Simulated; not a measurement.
# Tb2Rb2Cd2Se6, a composed functional: a self-consistent calculation at fixed positions

Program: an electronic-structure code (development build), plane waves with its own PAW datasets. The cell is a known structure type with other elements put in, then strained and with its atoms displaced. It was generated, and needn't be a real material.

## Input

Lengths are in Å, energies in eV and positions fractional. Keys for the starting density, mixing and convergence are left out.

```yaml
crystal:
  lattice:
    - [4.341486, 0.064952, 0.148398]
    - [2.049569, -8.23614, -0.090642]
    - [-0.38772, -0.230853, -11.058627]
  atoms:
    - { symbol: Tb, position: [0.999331, 0.994566, 0.992943] }
    - { symbol: Tb, position: [0.985153, 0.993871, 0.498984] }
    - { symbol: Rb, position: [0.746353, 0.509463, 0.752881] }
    - { symbol: Rb, position: [0.265011, 0.486706, 0.252361] }
    - { symbol: Cd, position: [0.464617, 0.082122, 0.744354] }
    - { symbol: Cd, position: [0.553328, 0.915398, 0.248394] }
    - { symbol: Se, position: [0.384062, 0.242808, 0.951512] }
    - { symbol: Se, position: [0.646412, 0.74362, 0.451636] }
    - { symbol: Se, position: [0.636243, 0.75448, 0.047455] }
    - { symbol: Se, position: [0.363271, 0.2476, 0.544157] }
    - { symbol: Se, position: [0.065842, 0.885534, 0.750299] }
    - { symbol: Se, position: [0.946592, 0.116724, 0.249361] }
kpoints:
  mp_grid: { grid: [4, 2, 2], shift: [0.0, 0.0, 0.5] }
magnetization:
  spin_polarized: false
scf:
  occupations: { method: fermi_dirac }
  lower_state_search: "off"
hamiltonian:
  pseudopotentials: { kind: paw }
  xc:
    exchange: { pbe: { weight: 1.0, kappa: 0.845, mu: 0.2755 } }
    correlation: pbe
basis:
  ecutwfc: 420
```

## Result

- Free energy: -76213.7347 eV per cell, -6351.1446 eV per atom (its zero depends on the PAW datasets)
- Energy extrapolated to zero smearing: -76213.1165 eV per cell
- Valence electrons: 192
- k-points at the start of the run: 8
- Spin: not polarised

Electrons near each atom are the smooth valence density's integral over a sphere (radii in Å: Tb 1.40, Rb 1.40, Cd 1.40, Se 1.40). The spheres may overlap, only waves up to 11 Å⁻¹ are summed, and the values aren't ionic charges.

| Atom | Electrons |
|---|---|
| Tb 1 | 16.75 |
| Tb 2 | 16.75 |
| Rb 3 | 7.44 |
| Rb 4 | 7.44 |
| Cd 5 | 18.80 |
| Cd 6 | 18.78 |
| Se 7 | 14.97 |
| Se 8 | 15.00 |
| Se 9 | 15.00 |
| Se 10 | 15.00 |
| Se 11 | 15.09 |
| Se 12 | 15.04 |

Long-wave Fourier components of the smooth valence density, as its integral over the cell times exp(-iG·r), in electrons:

| h k l | d, Å | Re | Im |
|---|---|---|---|
| 0 0 1 | 11.033 | -0.49 | 0.36 |
| 0 1 0 | 8.261 | 75.0 | 1.15 |
| 0 1 1 | 6.741 | 15.8 | 1.70 |
| 0 1 -1 | 6.491 | -13.7 | -0.71 |
| 0 0 2 | 5.516 | 2.14 | 1.20 |
| 0 1 2 | 4.673 | -6.47 | 0.32 |
| 0 1 -2 | 4.506 | -6.44 | 1.35 |
| 1 0 0 | 4.219 | -13.5 | 3.89 |
| 1 1 0 | 4.163 | -17.6 | 3.92 |
| 0 2 0 | 4.130 | 6.60 | 0.65 |
| 1 0 -1 | 4.046 | -19.2 | 0.13 |
| 1 1 -1 | 3.968 | 16.5 | -2.35 |
| 0 2 1 | 3.919 | 3.53 | 2.93 |
| 1 0 1 | 3.844 | 16.6 | -0.44 |

This state isn't known to be the ground state.
